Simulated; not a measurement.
# NICa2, a composed functional: a self-consistent calculation at fixed positions

Program: an electronic-structure code (development build), plane waves with its own PAW datasets. The cell is a known structure type with other elements put in, at an estimated volume. It was generated, and needn't be a real material.

## Input

Lengths are in Å, energies in eV and positions fractional. Keys for the starting density, mixing and convergence are left out.

```yaml
crystal:
  lattice:
    - [2.139496, 3.705713, 0.0]
    - [-2.139496, 3.705713, 0.0]
    - [-2.139496, 1.235234, 7.230593]
  atoms:
    - { symbol: "N", position: [0.5, 0.0, 0.5] }
    - { symbol: I, position: [0.0, 0.0, 0.0] }
    - { symbol: Ca, position: [0.2313, 0.5374, 0.6939] }
    - { symbol: Ca, position: [0.7687, 0.4626, 0.3061] }
kpoints:
  mp_grid: { grid: [5, 5, 3], shift: [0.0, 0.0, 0.5] }
magnetization:
  spin_polarized: false
scf:
  occupations: { method: fermi_dirac, width: 0.1005 }
  lower_state_search: "off"
hamiltonian:
  pseudopotentials: { kind: paw }
  xc:
    exchange: { pbe: { weight: 1.0, kappa: 0.761, mu: 0.1422 } }
    correlation: pbe
basis:
  ecutwfc: 420
```

## Result

- Free energy: -11412.9415 eV per cell, -2853.2354 eV per atom (its zero depends on the PAW datasets)
- Energy extrapolated to zero smearing: -11412.9413 eV per cell
- Valence electrons: 42
- k-points at the start of the run: 24
- Spin: not polarised

Electrons near each atom are the smooth valence density's integral over a sphere (radii in Å: N 1.02, I 1.40, Ca 1.40). The spheres may overlap, only waves up to 11 Å⁻¹ are summed, and the values aren't ionic charges.

| Atom | Electrons |
|---|---|
| N 1 | 4.42 |
| I 2 | 15.15 |
| Ca 3 | 8.32 |
| Ca 4 | 8.32 |

Long-wave Fourier components of the smooth valence density, as the integral over the cell of the density times exp(-iG·r), in electrons:

| h k l | d, Å | Re | Im |
|---|---|---|---|
| 0 0 1 | 7.231 | 4.30 | 0.00 |
| 1 1 0 | 3.653 | 9.19 | 0.00 |
| 0 1 1 | 3.653 | 9.19 | 0.00 |
| 1 0 0 | 3.653 | 9.19 | 0.00 |
| 0 0 2 | 3.615 | 5.96 | 0.00 |
| 0 1 0 | 3.507 | 3.20 | 0.00 |
| 1 0 -1 | 3.507 | 3.20 | 0.00 |
| 1 1 1 | 3.507 | 3.20 | 0.00 |
| 0 1 2 | 3.060 | 23.9 | 0.00 |
| 1 0 1 | 3.060 | 23.9 | 0.00 |
| 1 1 -1 | 3.060 | 23.9 | 0.00 |
| 1 1 2 | 2.818 | 12.3 | 0.00 |
| 0 1 -1 | 2.818 | 12.3 | 0.00 |
| 1 0 -2 | 2.818 | 12.3 | 0.00 |

This state isn't known to be the ground state.
